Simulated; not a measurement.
# Ba2CuBrO2, HSE06: a self-consistent calculation at fixed positions

Program: an electronic-structure code (development build), plane waves with its own PAW datasets. The cell is strained, with displaced atoms. It was generated, and needn't be a real material.

## Input

Lengths are in Å, energies in eV and positions fractional. Keys for the starting density, mixing and convergence are left out.

```yaml
crystal:
  lattice:
    - [4.37252, 0.165895, 0.030085]
    - [-2.042591, 3.640929, -0.005021]
    - [-2.06946, 1.18485, 9.844916]
  atoms:
    - { symbol: Ba, position: [0.769475, 0.252753, 0.240496] }
    - { symbol: Ba, position: [0.281009, 0.761725, 0.751179] }
    - { symbol: Cu, position: [0.523889, 0.500102, 0.502178], spin: 1.0 }
    - { symbol: Br, position: [0.0177, 0.000792, 0.001288] }
    - { symbol: O, position: [0.425694, 0.567331, 0.31289] }
    - { symbol: O, position: [0.528695, 0.42991, 0.687853] }
kpoints:
  mp_grid: { grid: [3, 3, 1], shift: [0, 0, 0] }
magnetization:
  spin_polarized: true
scf:
  occupations: { method: fermi_dirac }
hamiltonian:
  pseudopotentials: { kind: paw }
  xc: hse06
basis:
  ecutwfc: 420
```

## Result

The hybrid ran on the mesh above. Its free energy and density were then corrected to a 5×5×2 mesh, by adding the change that a PBE run showed between the two meshes.

- Free energy: -22459.8032 eV per cell, -3743.3005 eV per atom (its zero depends on the PAW datasets)
- Valence electrons: 58
- k-points at the start of the run: 5
- Spin: collinear, with every site's spin moment under 0.01 μB

Electrons near each atom are the smooth valence density's integral over a sphere (radii in Å: Ba 1.40, Cu 1.40, Br 1.40, O 0.95). The spheres may overlap, only waves up to 11 Å⁻¹ are summed, and the values aren't ionic charges.

| Atom | Electrons |
|---|---|
| Ba 1 | 7.37 |
| Ba 2 | 7.42 |
| Cu 3 | 18.96 |
| Br 4 | 6.15 |
| O 5 | 5.66 |
| O 6 | 5.71 |

Long-wave Fourier components of the smooth valence density, as its integral over the cell times exp(-iG·r), in electrons:

| h k l | d, Å | Re | Im |
|---|---|---|---|
| 0 0 1 | 9.856 | -15.9 | 0.22 |
| 0 0 2 | 4.928 | 1.46 | -1.16 |
| 1 0 0 | 3.868 | -21.9 | 0.53 |
| 1 0 -1 | 3.752 | 17.0 | 0.17 |
| 0 1 0 | 3.685 | -20.9 | -0.09 |
| 1 -1 -1 | 3.611 | -21.2 | 0.51 |
| 0 1 1 | 3.608 | 17.8 | -0.05 |
| 1 -1 0 | 3.544 | 17.5 | -0.74 |
| 1 0 1 | 3.466 | 28.2 | -3.98 |
| 0 1 -1 | 3.314 | 26.4 | -0.37 |
| 0 0 3 | 3.285 | -3.55 | 0.40 |
| 1 -1 -2 | 3.256 | 25.8 | -3.45 |
| 1 0 -2 | 3.231 | -7.59 | 2.25 |
| 0 1 2 | 3.153 | -9.10 | 0.36 |

This state isn't known to be the ground state.
